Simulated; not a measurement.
# TeS, a composed functional: a self-consistent calculation at fixed positions

Program: an electronic-structure code (development build), plane waves with its own PAW datasets. The cell is a known structure type with other elements put in, at an estimated volume. It was generated, and needn't be a real material.

## Input

Lengths are in Å, energies in eV and positions fractional. Keys for the starting density, mixing and convergence are left out.

```yaml
crystal:
  lattice:
    - [4.304745, 0.0, 0.0]
    - [1.519506, 4.027642, 0.0]
    - [1.519506, 1.050789, 3.88816]
  atoms:
    - { symbol: Te, position: [0.0, 0.0, 0.0] }
    - { symbol: S, position: [0.5, 0.5, 0.5] }
kpoints:
  mp_grid: { grid: [3, 3, 3], shift: [0, 0, 0] }
magnetization:
  spin_polarized: false
scf:
  occupations: { method: fermi_dirac }
hamiltonian:
  pseudopotentials: { kind: paw }
  xc:
    exchange: hjs_pbesol
    correlation: pbesol
    exx: { coeff: 0.295, omega: 0.299 }
basis:
  ecutwfc: 420
```

## Result

The hybrid ran on the mesh above. Its free energy and density were then corrected to a 5×5×5 mesh, by adding the change that a PBEsol run showed between the two meshes.

- Free energy: -7820.7280 eV per cell, -3910.3640 eV per atom (its zero depends on the PAW datasets)
- Valence electrons: 22
- k-points at the start of the run: 6
- Spin: not polarised

Electrons near each atom are the smooth valence density's integral over a sphere (radii in Å: Te 1.40, S 1.32). The spheres may overlap, only waves up to 11 Å⁻¹ are summed, and the values aren't ionic charges.

| Atom | Electrons |
|---|---|
| Te 1 | 13.64 |
| S 2 | 4.82 |

Long-wave Fourier components of the smooth valence density, as its integral over the cell times exp(-iG·r), in electrons:

| h k l | d, Å | Re | Im |
|---|---|---|---|
| 0 1 0 | 3.888 | 7.58 | 0.00 |
| 0 0 1 | 3.888 | 7.58 | 0.00 |
| 1 0 0 | 3.888 | 7.58 | 0.00 |
| 1 1 1 | 3.246 | 7.01 | 0.00 |
| 0 1 1 | 3.198 | 12.5 | 0.00 |
| 1 0 1 | 3.198 | 12.5 | 0.00 |
| 1 1 0 | 3.198 | 12.5 | 0.00 |
| 0 1 -1 | 2.448 | 9.22 | 0.00 |
| 1 0 -1 | 2.448 | 9.22 | 0.00 |
| 1 -1 0 | 2.448 | 9.22 | 0.00 |
| 1 1 2 | 2.111 | 7.31 | 0.00 |
| 1 2 1 | 2.111 | 7.31 | 0.00 |
| 2 1 1 | 2.111 | 7.31 | 0.00 |
| 1 -1 1 | 2.072 | 5.46 | 0.00 |

This state isn't known to be the ground state.
